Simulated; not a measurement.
# Sb2In3Ag2, r2SCAN: a self-consistent calculation at fixed positions

Program: an electronic-structure code (development build), plane waves with its own PAW datasets. The cell is a crystal's, with a point defect. It was generated, and needn't be a real material.

## Input

Lengths are in Å, energies in eV and positions fractional. Keys for the starting density, mixing and convergence are left out.

```yaml
crystal:
  lattice:
    - [-0.047476, 6.216521, 0.018054]
    - [6.251977, -0.047476, 0.017781]
    - [3.084884, 3.066888, -6.097451]
  atoms:
    - { symbol: Sb, position: [0.49991, 0.512793, 0.994102] }
    - { symbol: Sb, position: [0.228283, 0.752307, 0.498858] }
    - { symbol: In, position: [0.619432, 0.111896, 0.266752] }
    - { symbol: In, position: [0.87368, 0.869787, 0.744342] }
    - { symbol: In, position: [0.121918, 0.62371, 0.258927] }
    - { symbol: Ag, position: [0.011541, 0.98842, 0.992417] }
    - { symbol: Ag, position: [0.740072, 0.257387, 0.499508] }
kpoints:
  mp_grid: { grid: [3, 3, 3], shift: [0.0, 0.0, 0.0] }
magnetization:
  spin_polarized: false
scf:
  occupations: { method: fermi_dirac }
  lower_state_search: "off"
hamiltonian:
  pseudopotentials: { kind: paw }
  xc: r2scan
basis:
  ecutwfc: 500
```

## Result

- Free energy: -45038.1701 eV per cell, -6434.0243 eV per atom (its zero depends on the PAW datasets)
- Energy extrapolated to zero smearing: -45038.1233 eV per cell
- Valence electrons: 107
- k-points at the start of the run: 14
- Spin: not polarised

Electrons near each atom are the smooth valence density's integral over a sphere (radii in Å: Sb 1.40, In 1.40, Ag 1.40). The spheres may overlap, only waves up to 11 Å⁻¹ are summed, and the values aren't ionic charges.

| Atom | Electrons |
|---|---|
| Sb 1 | 13.18 |
| Sb 2 | 13.31 |
| In 3 | 11.49 |
| In 4 | 11.62 |
| In 5 | 11.62 |
| Ag 6 | 18.03 |
| Ag 7 | 18.06 |

Long-wave Fourier components of the smooth valence density, as its integral over the cell times exp(-iG·r), in electrons:

| h k l | d, Å | Re | Im |
|---|---|---|---|
| 0 0 1 | 6.115 | -2.19 | -9.91 |
| 0 1 0 | 5.579 | 11.3 | 6.64 |
| 1 0 0 | 5.554 | 12.2 | 10.6 |
| 0 1 1 | 5.553 | -3.34 | 13.5 |
| 1 0 1 | 5.528 | -4.31 | 1.92 |
| 1 -1 0 | 4.442 | -9.73 | -4.52 |
| 1 1 1 | 4.375 | 9.74 | -2.32 |
| 1 -1 -1 | 3.594 | 48.9 | -25.3 |
| 1 -1 1 | 3.594 | 49.8 | 28.8 |
| 1 1 0 | 3.572 | 46.8 | 26.5 |
| 1 1 2 | 3.544 | 47.4 | -22.5 |
| 0 1 -1 | 3.424 | 9.51 | 0.18 |
| 1 0 -1 | 3.418 | 9.43 | -11.6 |
| 0 1 2 | 3.406 | -1.80 | -7.84 |

This state isn't known to be the ground state.
